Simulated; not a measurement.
# Ag4Ba2LaS6, r2SCAN: a self-consistent calculation at fixed positions

Program: an electronic-structure code (development build), plane waves with its own PAW datasets. The cell is a crystal's, with a point defect. It was generated, and needn't be a real material.

## Input

Lengths are in Å, energies in eV and positions fractional. Keys for the starting density, mixing and convergence are left out.

```yaml
crystal:
  lattice:
    - [-0.009498, 4.301677, -0.047559]
    - [6.927443, -2.166457, 0.131652]
    - [0.762615, 0.123544, -11.352678]
  atoms:
    - { symbol: Ag, position: [0.02358, 0.037186, 0.745771] }
    - { symbol: Ag, position: [0.981144, 0.963876, 0.255672] }
    - { symbol: Ag, position: [0.001618, 0.996094, 0.001127] }
    - { symbol: Ba, position: [0.262399, 0.5029, 0.294235] }
    - { symbol: Ba, position: [0.7607, 0.510779, 0.701287] }
    - { symbol: La, position: [0.504294, 0.996643, 0.497077] }
    - { symbol: S, position: [0.157908, 0.321038, 0.895276] }
    - { symbol: S, position: [0.848135, 0.685371, 0.10318] }
    - { symbol: S, position: [0.147368, 0.264155, 0.551381] }
    - { symbol: S, position: [0.852934, 0.733156, 0.44685] }
    - { symbol: Ag, position: [0.651468, 0.298666, 0.035131] }
    - { symbol: S, position: [0.402604, 0.820386, 0.745696] }
    - { symbol: S, position: [0.576486, 0.17284, 0.25608] }
kpoints:
  mp_grid: { grid: [5, 3, 2], shift: [0.5, 0.0, 0.0] }
magnetization:
  spin_polarized: false
scf:
  occupations: { method: fermi_dirac }
  lower_state_search: "off"
hamiltonian:
  pseudopotentials: { kind: paw }
  xc: r2scan
total_charge: 1
basis:
  ecutwfc: 500
```

## Result

- Free energy: -54067.8872 eV per cell, -4159.0682 eV per atom (its zero depends on the PAW datasets)
- Energy extrapolated to zero smearing: -54067.7334 eV per cell
- Valence electrons: 142
- k-points at the start of the run: 16
- Spin: not polarised

Electrons near each atom are the smooth valence density's integral over a sphere (radii in Å: Ag 1.40, Ba 1.40, La 1.40, S 1.32). The spheres may overlap, only waves up to 11 Å⁻¹ are summed, and the values aren't ionic charges.

| Atom | Electrons |
|---|---|
| Ag 1 | 17.96 |
| Ag 2 | 18.00 |
| Ag 3 | 18.00 |
| Ba 4 | 7.32 |
| Ba 5 | 7.32 |
| La 6 | 8.11 |
| S 7 | 5.20 |
| S 8 | 5.19 |
| S 9 | 5.32 |
| S 10 | 5.35 |
| Ag 11 | 17.88 |
| S 12 | 5.24 |
| S 13 | 5.31 |

Long-wave Fourier components of the smooth valence density, as its integral over the cell times exp(-iG·r), in electrons:

| h k l | d, Å | Re | Im |
|---|---|---|---|
| 0 0 1 | 11.361 | 17.8 | -4.40 |
| 0 1 0 | 6.914 | 38.5 | -15.1 |
| 0 1 1 | 6.046 | 8.14 | -14.8 |
| 0 1 -1 | 5.776 | 0.94 | -16.0 |
| 0 0 2 | 5.681 | -4.73 | -6.92 |
| 0 1 2 | 4.505 | -11.9 | -10.9 |
| 0 1 -2 | 4.282 | -4.39 | -15.4 |
| 1 -1 0 | 4.114 | 33.4 | -12.9 |
| 1 0 0 | 4.100 | 32.4 | 11.2 |
| 1 0 1 | 3.902 | 16.9 | 13.8 |
| 1 -1 1 | 3.875 | 3.19 | -10.4 |
| 1 -1 -1 | 3.861 | 13.9 | -13.4 |
| 1 0 -1 | 3.813 | 3.51 | 8.41 |
| 0 0 3 | 3.787 | 24.5 | -9.35 |

This state isn't known to be the ground state.
